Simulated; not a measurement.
# Mn2O4H4, a composed functional: a self-consistent calculation at fixed positions

Program: an electronic-structure code (development build), plane waves with its own PAW datasets. The cell is strained, with displaced atoms. It was generated, and needn't be a real material.

## Input

Lengths are in Å, energies in eV and positions fractional. Keys for the starting density, mixing and convergence are left out.

```yaml
crystal:
  lattice:
    - [4.755583, 2.737864, -0.008188]
    - [-1.564207, 2.701512, -0.006151]
    - [-0.001404, -0.010601, 4.347445]
  atoms:
    - { symbol: Mn, position: [0.016199, 0.028911, 0.011336] }
    - { symbol: Mn, position: [0.485503, 0.49768, 0.012804] }
    - { symbol: O, position: [0.147099, 0.498388, 0.206655] }
    - { symbol: O, position: [0.665006, 0.998021, 0.224829] }
    - { symbol: O, position: [0.332198, 0.026446, 0.763577] }
    - { symbol: O, position: [0.827749, 0.50169, 0.789942] }
    - { symbol: H, position: [0.164958, 0.48815, 0.456161] }
    - { symbol: H, position: [0.687412, 0.000957, 0.436791] }
    - { symbol: H, position: [0.342992, 0.013601, 0.557333] }
    - { symbol: H, position: [0.871596, 0.517658, 0.524513] }
kpoints:
  mp_grid: { grid: [4, 6, 4], shift: [0.0, 0.0, 0.0] }
magnetization:
  spin_polarized: false
scf:
  occupations: { method: tetrahedron }
  lower_state_search: "off"
hamiltonian:
  pseudopotentials: { kind: paw }
  xc: { exchange: rpbe, correlation: none }
basis:
  ecutwfc: 420
```

## Result

- Free energy: -10047.7207 eV per cell, -1004.7721 eV per atom (its zero depends on the PAW datasets)
- Valence electrons: 58
- k-points at the start of the run: 52
- Spin: not polarised

Electrons near each atom are the smooth valence density's integral over a sphere (radii in Å: Mn 1.40, O 0.95, H 0.66). The spheres may overlap, only waves up to 11 Å⁻¹ are summed, and the values aren't ionic charges.

| Atom | Electrons |
|---|---|
| Mn 1 | 15.17 |
| Mn 2 | 14.81 |
| O 3 | 5.87 |
| O 4 | 5.92 |
| O 5 | 5.97 |
| O 6 | 5.71 |
| H 7 | 0.82 |
| H 8 | 1.18 |
| H 9 | 1.27 |
| H 10 | 0.70 |

Long-wave Fourier components of the smooth valence density, as its integral over the cell times exp(-iG·r), in electrons:

| h k l | d, Å | Re | Im |
|---|---|---|---|
| 1 0 0 | 5.487 | 0.56 | -2.11 |
| 0 0 1 | 4.347 | 25.9 | -1.87 |
| 1 0 -1 | 3.413 | 0.06 | -1.34 |
| 1 0 1 | 3.403 | 1.07 | -2.29 |
| 0 1 0 | 3.122 | -0.19 | -2.82 |
| 2 0 0 | 2.744 | 11.0 | -0.68 |
| 1 -1 0 | 2.716 | 10.8 | 0.95 |
| 1 1 0 | 2.710 | 8.74 | -1.59 |
| 0 1 -1 | 2.540 | -1.70 | -1.95 |
| 0 1 1 | 2.531 | -0.70 | -1.73 |
| 2 0 -1 | 2.323 | 29.4 | 1.59 |
| 2 0 1 | 2.317 | 3.49 | -3.06 |
| 1 -1 1 | 2.306 | 29.4 | 1.20 |
| 1 1 -1 | 2.305 | 4.30 | -0.10 |

This state isn't known to be the ground state.
